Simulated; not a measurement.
# Ge2BLi3, RPBE: a self-consistent calculation at fixed positions

Program: an electronic-structure code (development build), plane waves with its own PAW datasets. The cell is a crystal's, with a point defect. It was generated, and needn't be a real material.

## Input

Lengths are in Å, energies in eV and positions fractional. Keys for the starting density, mixing and convergence are left out.

```yaml
crystal:
  lattice:
    - [4.514385, 0.050749, -0.036636]
    - [-2.213243, 3.916657, 0.040247]
    - [-2.292701, 1.323304, 6.223974]
  atoms:
    - { symbol: Ge, position: [0.384198, 0.561721, 0.23261] }
    - { symbol: Ge, position: [0.310805, 0.728191, 0.79409] }
    - { symbol: B, position: [0.121911, 0.804403, 0.399148] }
    - { symbol: Li, position: [0.882491, 0.143876, 0.489327] }
    - { symbol: Li, position: [0.725325, 0.273951, 0.107693] }
    - { symbol: Li, position: [0.054159, 0.091518, 0.981294] }
kpoints:
  mp_grid: { grid: [5, 5, 3], shift: [0.0, 0.5, 0.5] }
magnetization:
  spin_polarized: false
scf:
  occupations: { method: fermi_dirac }
  lower_state_search: "off"
hamiltonian:
  pseudopotentials: { kind: paw }
  xc: rpbe
basis:
  ecutwfc: 420
```

## Result

- Free energy: -9372.6613 eV per cell, -1562.1102 eV per atom (its zero depends on the PAW datasets)
- Energy extrapolated to zero smearing: -9372.6235 eV per cell
- Valence electrons: 40
- k-points at the start of the run: 38
- Spin: not polarised

Electrons near each atom are the smooth valence density's integral over a sphere (radii in Å: Ge 1.40, B 1.15, Li 1.40). The spheres may overlap, only waves up to 11 Å⁻¹ are summed, and the values aren't ionic charges.

| Atom | Electrons |
|---|---|
| Ge 1 | 12.68 |
| Ge 2 | 12.66 |
| B 3 | 2.19 |
| Li 4 | 2.55 |
| Li 5 | 2.69 |
| Li 6 | 2.73 |

Long-wave Fourier components of the smooth valence density, as its integral over the cell times exp(-iG·r), in electrons:

| h k l | d, Å | Re | Im |
|---|---|---|---|
| 0 0 1 | 6.197 | 4.80 | -3.26 |
| 1 0 0 | 3.862 | -7.70 | -15.9 |
| 0 1 0 | 3.846 | -8.30 | 11.8 |
| 1 -1 -1 | 3.812 | -4.11 | 13.7 |
| 1 0 -1 | 3.651 | -5.98 | -6.63 |
| 0 1 1 | 3.643 | -8.13 | 9.29 |
| 1 -1 0 | 3.555 | -5.25 | 15.0 |
| 0 0 2 | 3.099 | -13.5 | 3.22 |
| 1 -1 -2 | 3.007 | 4.44 | -7.02 |
| 1 0 1 | 2.999 | 0.56 | 0.46 |
| 0 1 -1 | 2.989 | 4.42 | -6.48 |
| 1 0 -2 | 2.721 | 7.10 | 12.5 |
| 0 1 2 | 2.720 | 5.58 | -11.0 |
| 1 -1 1 | 2.658 | 2.12 | -8.70 |

This state isn't known to be the ground state.
